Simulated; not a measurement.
# F6AgSb, r2SCAN: a self-consistent calculation at fixed positions

Program: an electronic-structure code (development build), plane waves with its own PAW datasets. The cell is a known structure type with other elements put in, at an estimated volume. It was generated, and needn't be a real material.

## Input

Lengths are in Å, energies in eV and positions fractional. Keys for the starting density, mixing and convergence are left out.

```yaml
crystal:
  lattice:
    - [5.195737, 0.0, 0.0]
    - [-2.525034, 4.596809, 0.0]
    - [0.068701, -2.74139, 4.909053]
  atoms:
    - { symbol: F, position: [0.2508, 0.8537, 0.7367] }
    - { symbol: F, position: [0.7492, 0.1463, 0.2633] }
    - { symbol: F, position: [0.5758, 0.4399, 0.7232] }
    - { symbol: F, position: [0.4242, 0.5601, 0.2768] }
    - { symbol: F, position: [0.8644, 0.1243, 0.7376] }
    - { symbol: F, position: [0.1356, 0.8757, 0.2624] }
    - { symbol: Ag, position: [0.0, 0.0, 0.0] }
    - { symbol: Sb, position: [0.5, 0.0, 0.5] }
kpoints:
  mp_grid: { grid: [4, 5, 4], shift: [0.5, 0.5, 0.5] }
magnetization:
  spin_polarized: false
scf:
  occupations: { method: methfessel_paxton, width: 0.0101 }
  lower_state_search: "off"
hamiltonian:
  pseudopotentials: { kind: paw }
  xc: r2scan
basis:
  ecutwfc: 500
```

## Result

- Free energy: -18960.8589 eV per cell, -2370.1074 eV per atom (its zero depends on the PAW datasets)
- Energy extrapolated to zero smearing: -18960.8589 eV per cell
- Valence electrons: 76
- k-points at the start of the run: 40
- Spin: not polarised

Electrons near each atom are the smooth valence density's integral over a sphere (radii in Å: F 0.96, Ag 1.40, Sb 1.40). The spheres may overlap, only waves up to 11 Å⁻¹ are summed, and the values aren't ionic charges.

| Atom | Electrons |
|---|---|
| F 1 | 6.76 |
| F 2 | 6.76 |
| F 3 | 6.75 |
| F 4 | 6.75 |
| F 5 | 6.76 |
| F 6 | 6.76 |
| Ag 7 | 18.17 |
| Sb 8 | 13.73 |

Long-wave Fourier components of the smooth valence density, as the integral over the cell of the density times exp(-iG·r), in electrons:

| h k l | d, Å | Re | Im |
|---|---|---|---|
| 0 0 1 | 4.909 | 0.31 | 0.00 |
| 1 0 0 | 4.411 | 1.56 | 0.00 |
| 1 -1 0 | 4.312 | 1.99 | 0.00 |
| 0 1 -1 | 4.300 | 1.73 | 0.00 |
| 0 1 0 | 4.013 | 29.9 | 0.00 |
| 1 -1 1 | 3.814 | 28.3 | 0.00 |
| 1 0 -1 | 3.781 | 28.1 | 0.00 |
| 1 0 1 | 2.938 | 19.8 | 0.00 |
| 1 -1 -1 | 2.865 | 16.5 | 0.00 |
| 0 1 -2 | 2.783 | 16.8 | 0.00 |
| 1 1 -1 | 2.652 | 9.81 | 0.00 |
| 1 -2 1 | 2.619 | 2.44 | 0.00 |
| 2 -1 0 | 2.597 | 2.80 | 0.00 |
| 0 1 1 | 2.556 | 6.82 | 0.00 |

This state isn't known to be the ground state.
